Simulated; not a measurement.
# IrMn3N, r2SCAN: a self-consistent calculation at fixed positions

Program: an electronic-structure code (development build), plane waves with its own PAW datasets. The cell matches entry 1009040 of the Crystallography Open Database, at 0.996 times its volume per atom.

## Input

Lengths are in Å, energies in eV and positions fractional. Keys for the starting density, mixing and convergence are left out.

```yaml
crystal:
  lattice:
    - [3.907418, 0.0, 0.0]
    - [0.0, 3.907418, 0.0]
    - [0.0, 0.0, 3.907418]
  atoms:
    - { symbol: Ir, position: [0.0, 0.0, 0.0] }
    - { symbol: Mn, position: [0.0, 0.5, 0.5] }
    - { symbol: Mn, position: [0.5, 0.0, 0.5] }
    - { symbol: Mn, position: [0.5, 0.5, 0.0] }
    - { symbol: "N", position: [0.5, 0.5, 0.5] }
kpoints:
  mp_grid: { grid: [5, 5, 5], shift: [0.0, 0.0, 0.0] }
magnetization:
  spin_polarized: false
scf:
  occupations: { method: fermi_dirac }
  lower_state_search: "off"
hamiltonian:
  pseudopotentials: { kind: paw }
  xc: r2scan
basis:
  ecutwfc: 500
```

## Result

- Free energy: -24044.1890 eV per cell, -4808.8378 eV per atom (its zero depends on the PAW datasets)
- Energy extrapolated to zero smearing: -24044.0632 eV per cell
- Valence electrons: 67
- k-points at the start of the run: 10
- Spin: not polarised

Electrons near each atom are the smooth valence density's integral over a sphere (radii in Å: Ir 1.40, Mn 1.40, N 1.02). The spheres may overlap, only waves up to 11 Å⁻¹ are summed, and the values aren't ionic charges.

| Atom | Electrons |
|---|---|
| Ir 1 | 15.89 |
| Mn 2 | 14.98 |
| Mn 3 | 14.98 |
| Mn 4 | 14.98 |
| N 5 | 5.17 |

Long-wave Fourier components of the smooth valence density, as its integral over the cell times exp(-iG·r), in electrons:

| h k l | d, Å | Re | Im |
|---|---|---|---|
| 0 0 1 | 3.907 | -3.47 | 0.00 |
| 0 1 0 | 3.907 | -3.47 | 0.00 |
| 1 0 0 | 3.907 | -3.47 | 0.00 |
| 0 1 1 | 2.763 | 2.32 | 0.00 |
| 0 1 -1 | 2.763 | 2.32 | 0.00 |
| 1 0 1 | 2.763 | 2.32 | 0.00 |
| 1 0 -1 | 2.763 | 2.32 | 0.00 |
| 1 1 0 | 2.763 | 2.32 | 0.00 |
| 1 -1 0 | 2.763 | 2.32 | 0.00 |
| 1 1 1 | 2.256 | 29.5 | 0.00 |
| 1 1 -1 | 2.256 | 29.5 | 0.00 |
| 1 -1 1 | 2.256 | 29.5 | 0.00 |
| 1 -1 -1 | 2.256 | 29.5 | 0.00 |
| 0 0 2 | 1.954 | 29.2 | 0.00 |

This state isn't known to be the ground state.
